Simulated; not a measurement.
# Fe2Sc2N6, PBE: a self-consistent calculation at fixed positions

Program: an electronic-structure code (development build), plane waves with its own PAW datasets. The cell is a known structure type with other elements put in, at an estimated volume. It was generated, and needn't be a real material.

## Input

Lengths are in Å, energies in eV and positions fractional. Keys for the starting density, mixing and convergence are left out.

```yaml
crystal:
  lattice:
    - [5.3575207, 0.0, 0.0]
    - [-2.67876085, 4.63975297, 0.0]
    - [-2.67876085, 1.54658399, 4.94574506]
  atoms:
    - { symbol: Fe, position: [0.35542, 0.64458, 0.06626] }
    - { symbol: Fe, position: [0.64458, 0.35542, 0.93374] }
    - { symbol: Sc, position: [0.14645, 0.85355, 0.43935] }
    - { symbol: Sc, position: [0.85355, 0.14645, 0.56065] }
    - { symbol: "N", position: [0.5623, 0.7786, 0.73455] }
    - { symbol: "N", position: [0.2214, 0.04915, 0.73455] }
    - { symbol: "N", position: [0.95085, 0.4377, 0.73455] }
    - { symbol: "N", position: [0.4377, 0.2214, 0.26545] }
    - { symbol: "N", position: [0.7786, 0.95085, 0.26545] }
    - { symbol: "N", position: [0.04915, 0.5623, 0.26545] }
kpoints:
  mp_grid: { grid: [4, 4, 4], shift: [0.0, 0.0, 0.5] }
magnetization:
  spin_polarized: true
  magnetic_field: 240.2
scf:
  occupations: { method: fermi_dirac }
hamiltonian:
  pseudopotentials: { kind: paw }
  xc: pbe
basis:
  ecutwfc: 420
```

## Result

- Free energy: -15531.1154 eV per cell, -1553.1115 eV per atom (its zero depends on the PAW datasets)
- Energy extrapolated to zero smearing: -15531.0259 eV per cell
- Valence electrons: 84
- k-points at the start of the run: 32 (the crystal's symmetry wasn't imposed)
- Spin: collinear
- Total spin moment of the cell: about 4.0 μB

Electrons near each atom are the smooth valence density's integral over a sphere (radii in Å: Fe 1.40, Sc 1.40, N 1.02). The spheres may overlap, only waves up to 11 Å⁻¹ are summed, and the values aren't ionic charges. The spin moments are the program's own, from other spheres that don't overlap.

| Atom | Electrons | Spin moment, μB |
|---|---|---|
| Fe 1 | 15.15 | 2.99 |
| Fe 2 | 15.15 | 2.99 |
| Sc 3 | 10.57 | 0.02 |
| Sc 4 | 10.57 | 0.02 |
| N 5 | 4.66 | -0.33 |
| N 6 | 4.66 | -0.33 |
| N 7 | 4.66 | -0.33 |
| N 8 | 4.66 | -0.33 |
| N 9 | 4.66 | -0.33 |
| N 10 | 4.66 | -0.33 |

Long-wave Fourier components of the smooth valence density, as its integral over the cell times exp(-iG·r), in electrons:

| h k l | d, Å | Re | Im |
|---|---|---|---|
| 0 0 1 | 4.946 | 6.47 | 0.00 |
| 0 1 0 | 4.428 | -4.59 | 0.00 |
| 1 -1 -1 | 4.428 | -4.59 | 0.00 |
| 1 0 0 | 4.428 | -4.59 | 0.00 |
| 0 1 1 | 3.934 | -12.8 | 0.00 |
| 1 -1 0 | 3.934 | -12.8 | 0.00 |
| 1 0 -1 | 3.934 | -12.8 | 0.00 |
| 0 1 -1 | 2.897 | -28.2 | 0.00 |
| 1 -1 -2 | 2.897 | -28.2 | 0.00 |
| 1 0 1 | 2.897 | -28.2 | 0.00 |
| 1 -2 -1 | 2.679 | 23.8 | 0.00 |
| 1 1 0 | 2.679 | 23.8 | 0.00 |
| 2 -1 -1 | 2.679 | 23.8 | 0.00 |
| 0 1 2 | 2.500 | 1.40 | 0.00 |

This state isn't known to be the ground state.
